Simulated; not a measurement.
# PdC2N2Se2, r2SCAN with spin-orbit coupling: a self-consistent calculation at fixed positions

Program: an electronic-structure code (development build), plane waves with its own PAW datasets. The cell is a known structure type with other elements put in, at an estimated volume. It was generated, and needn't be a real material.

## Input

Lengths are in Å, energies in eV and positions fractional. Keys for the starting density, mixing and convergence are left out.

```yaml
crystal:
  lattice:
    - [0.0, 3.900034, 0.0]
    - [5.546836, -1.950017, 0.0]
    - [1.764461, 0.0, -6.209824]
  atoms:
    - { symbol: Pd, position: [0.0, 0.0, 0.0], spin: 1, spin_axis: [0.27332, 0.0, -0.96192] }
    - { symbol: C, position: [0.76443, 0.52886, 0.78138] }
    - { symbol: C, position: [0.23557, 0.47114, 0.21862] }
    - { symbol: "N", position: [0.86195, 0.7239, 0.82706] }
    - { symbol: "N", position: [0.13805, 0.2761, 0.17294] }
    - { symbol: Se, position: [0.61852, 0.23704, 0.73194] }
    - { symbol: Se, position: [0.38148, 0.76296, 0.26806] }
kpoints:
  mp_grid: { grid: [5, 4, 3], shift: [0.0, 0.5, 0.0] }
magnetization:
  noncollinear: true
  spin_orbit: true
scf:
  occupations: { method: fermi_dirac }
hamiltonian:
  pseudopotentials: { kind: paw_fr }
  xc: r2scan
basis:
  ecutwfc: 500
```

## Result

- Free energy: -19198.1648 eV per cell, -2742.5950 eV per atom (its zero depends on the PAW datasets)
- Energy extrapolated to zero smearing: -19198.1448 eV per cell
- Valence electrons: 68
- k-points at the start of the run: 30
- Spin: spinor wavefunctions
- Total spin moment of the cell: about (0.5, 0.0, -1.8) μB

Electrons near each atom are the smooth valence density's integral over a sphere (radii in Å: Pd 1.40, C 1.06, N 1.02, Se 1.40). The spheres may overlap, only waves up to 11 Å⁻¹ are summed, and the values aren't ionic charges. The spin moments are the program's own, under a smooth weight round each atom that overlaps its neighbours', so an atom can show some of a neighbour's spin and they needn't add up to the total.

| Atom | Electrons | Spin moment (x, y, z), μB |
|---|---|---|
| Pd 1 | 17.19 | 0.25, 0.00, -0.88 |
| C 2 | 4.71 | 0.02, 0.00, -0.06 |
| C 3 | 4.71 | 0.02, 0.00, -0.06 |
| N 4 | 5.27 | 0.05, 0.00, -0.19 |
| N 5 | 5.27 | 0.05, 0.00, -0.19 |
| Se 6 | 15.37 | 0.05, 0.00, -0.17 |
| Se 7 | 15.37 | 0.05, 0.00, -0.17 |

Long-wave Fourier components of the smooth valence density, as its integral over the cell times exp(-iG·r), in electrons:

| h k l | d, Å | Re | Im |
|---|---|---|---|
| 0 0 1 | 6.210 | 18.4 | 0.00 |
| 0 1 0 | 5.336 | 9.80 | 0.00 |
| 0 1 1 | 4.737 | 30.8 | 0.00 |
| 1 0 0 | 3.663 | 0.89 | 0.00 |
| 1 -1 0 | 3.663 | 0.89 | 0.00 |
| 0 1 -1 | 3.591 | -4.97 | 0.00 |
| 1 0 1 | 3.293 | -8.50 | 0.00 |
| 1 -1 -1 | 3.293 | -8.50 | 0.00 |
| 0 0 2 | 3.105 | -17.7 | 0.00 |
| 0 1 2 | 3.074 | 4.06 | 0.00 |
| 1 0 -1 | 3.033 | 39.1 | 0.00 |
| 1 -1 1 | 3.033 | 39.1 | 0.00 |
| 0 2 1 | 2.737 | 17.7 | 0.00 |
| 0 2 0 | 2.668 | -11.6 | 0.00 |

This state isn't known to be the ground state.
